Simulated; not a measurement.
# W4Te7Sb, r2SCAN: a self-consistent calculation at fixed positions

Program: an electronic-structure code (development build), plane waves with its own PAW datasets. The cell is a crystal's, with a point defect. It was generated, and needn't be a real material.

## Input

Lengths are in Å, energies in eV and positions fractional. Keys for the starting density, mixing and convergence are left out.

```yaml
crystal:
  lattice:
    - [6.409422, -0.063322, 0.028699]
    - [-0.035239, 3.621614, 0.028594]
    - [0.064277, 0.115079, 14.146059]
  atoms:
    - { symbol: W, position: [0.544681, 0.991402, 0.991987] }
    - { symbol: W, position: [0.453088, 0.510738, 0.490548] }
    - { symbol: W, position: [0.884039, 0.479308, 0.001323] }
    - { symbol: W, position: [0.098892, 0.08104, 0.495628] }
    - { symbol: Te, position: [0.260977, 0.542003, 0.103092] }
    - { symbol: Te, position: [0.668385, 0.0471, 0.595637] }
    - { symbol: Te, position: [0.351845, 0.023874, 0.333454] }
    - { symbol: Te, position: [0.649952, 0.562001, 0.844303] }
    - { symbol: Te, position: [0.832171, 0.514684, 0.381721] }
    - { symbol: Te, position: [0.088437, 0.99175, 0.90063] }
    - { symbol: Sb, position: [0.822166, 0.006877, 0.129811] }
    - { symbol: Te, position: [0.182574, 0.492555, 0.643839] }
kpoints:
  mp_grid: { grid: [3, 5, 2], shift: [0.0, 0.0, 0.5] }
magnetization:
  spin_polarized: false
scf:
  occupations: { method: fermi_dirac, width: 0.0238 }
  lower_state_search: "off"
hamiltonian:
  pseudopotentials: { kind: paw }
  xc: r2scan
basis:
  ecutwfc: 500
```

## Result

- Free energy: -97049.9123 eV per cell, -8087.4927 eV per atom (its zero depends on the PAW datasets)
- Energy extrapolated to zero smearing: -97049.9084 eV per cell
- Valence electrons: 183
- k-points at the start of the run: 15
- Spin: not polarised

Electrons near each atom are the smooth valence density's integral over a sphere (radii in Å: W 1.40, Te 1.40, Sb 1.40). The spheres may overlap, only waves up to 11 Å⁻¹ are summed, and the values aren't ionic charges.

| Atom | Electrons |
|---|---|
| W 1 | 12.29 |
| W 2 | 12.34 |
| W 3 | 12.75 |
| W 4 | 12.23 |
| Te 5 | 14.09 |
| Te 6 | 14.18 |
| Te 7 | 14.07 |
| Te 8 | 14.17 |
| Te 9 | 14.07 |
| Te 10 | 14.23 |
| Sb 11 | 13.39 |
| Te 12 | 14.15 |

Long-wave Fourier components of the smooth valence density, as its integral over the cell times exp(-iG·r), in electrons:

| h k l | d, Å | Re | Im |
|---|---|---|---|
| 0 0 1 | 14.144 | 2.05 | -1.59 |
| 0 0 2 | 7.072 | 47.1 | 2.24 |
| 1 0 0 | 6.408 | 1.60 | 3.07 |
| 1 0 1 | 5.858 | 4.74 | 12.6 |
| 1 0 -1 | 5.817 | 11.9 | 13.6 |
| 1 0 2 | 4.771 | -4.33 | 0.93 |
| 1 0 -2 | 4.727 | 9.81 | 5.86 |
| 0 0 3 | 4.715 | 4.95 | 1.44 |
| 1 0 3 | 3.815 | 0.18 | -6.47 |
| 1 0 -3 | 3.781 | -1.37 | -0.86 |
| 0 1 0 | 3.621 | -1.10 | -1.66 |
| 0 0 4 | 3.536 | -34.4 | -10.8 |
| 0 1 1 | 3.521 | 2.61 | 3.82 |
| 0 1 -1 | 3.494 | 4.57 | 17.2 |

This state isn't known to be the ground state.
